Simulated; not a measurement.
# Sc6RhTe2, PBE: a self-consistent calculation at fixed positions

Program: an electronic-structure code (development build), plane waves with its own PAW datasets. The cell is disordered. It was generated, and needn't be a real material.

## Input

Lengths are in Å, energies in eV and positions fractional. Keys for the starting density, mixing and convergence are left out.

```yaml
crystal:
  lattice:
    - [6.206434, -0.490283, 0.353637]
    - [0.619326, 5.745205, -0.081326]
    - [-0.026259, 0.441726, 5.642678]
  atoms:
    - { symbol: Sc, position: [0.970564, 0.776068, 0.147436] }
    - { symbol: Sc, position: [0.209286, 0.04078, 0.75563] }
    - { symbol: Sc, position: [0.919657, 0.458494, 0.75979] }
    - { symbol: Sc, position: [0.769062, 0.932348, 0.598114] }
    - { symbol: Sc, position: [0.51953, 0.716121, 0.012707] }
    - { symbol: Sc, position: [0.318409, 0.618318, 0.495377] }
    - { symbol: Rh, position: [0.82302, 0.323607, 0.281647] }
    - { symbol: Te, position: [0.218213, 0.369724, 0.1095] }
    - { symbol: Te, position: [0.579281, 0.19379, 0.950733] }
kpoints:
  mp_grid: { grid: [3, 3, 3], shift: [0.5, 0.5, 0.0] }
magnetization:
  spin_polarized: false
scf:
  occupations: { method: fermi_dirac }
  lower_state_search: "off"
hamiltonian:
  pseudopotentials: { kind: paw }
  xc: pbe
basis:
  ecutwfc: 420
```

## Result

- Free energy: -33177.0884 eV per cell, -3686.3432 eV per atom (its zero depends on the PAW datasets)
- Energy extrapolated to zero smearing: -33176.8979 eV per cell
- Valence electrons: 115
- k-points at the start of the run: 14
- Spin: not polarised

Electrons near each atom are the smooth valence density's integral over a sphere (radii in Å: Sc 1.40, Rh 1.40, Te 1.40). The spheres may overlap, only waves up to 11 Å⁻¹ are summed, and the values aren't ionic charges.

| Atom | Electrons |
|---|---|
| Sc 1 | 9.64 |
| Sc 2 | 9.67 |
| Sc 3 | 9.71 |
| Sc 4 | 9.61 |
| Sc 5 | 9.71 |
| Sc 6 | 9.53 |
| Rh 7 | 16.23 |
| Te 8 | 14.47 |
| Te 9 | 14.46 |

Long-wave Fourier components of the smooth valence density, as its integral over the cell times exp(-iG·r), in electrons:

| h k l | d, Å | Re | Im |
|---|---|---|---|
| 1 0 0 | 6.227 | 5.12 | 5.84 |
| 0 1 0 | 5.766 | -10.0 | -12.4 |
| 0 0 1 | 5.643 | 19.1 | -3.70 |
| 1 1 0 | 4.284 | -0.64 | 4.47 |
| 1 0 1 | 4.277 | -6.66 | -9.83 |
| 1 -1 0 | 4.179 | -12.3 | 7.25 |
| 0 1 1 | 4.164 | -6.95 | 5.14 |
| 1 0 -1 | 4.093 | -12.1 | 2.99 |
| 0 1 -1 | 3.914 | 2.29 | -25.3 |
| 1 1 1 | 3.545 | -7.43 | -2.97 |
| 1 -1 -1 | 3.383 | -4.94 | -11.2 |
| 1 -1 1 | 3.334 | 9.10 | -6.91 |
| 1 1 -1 | 3.293 | -15.2 | 11.5 |
| 2 0 0 | 3.114 | -10.8 | 6.40 |

This state isn't known to be the ground state.
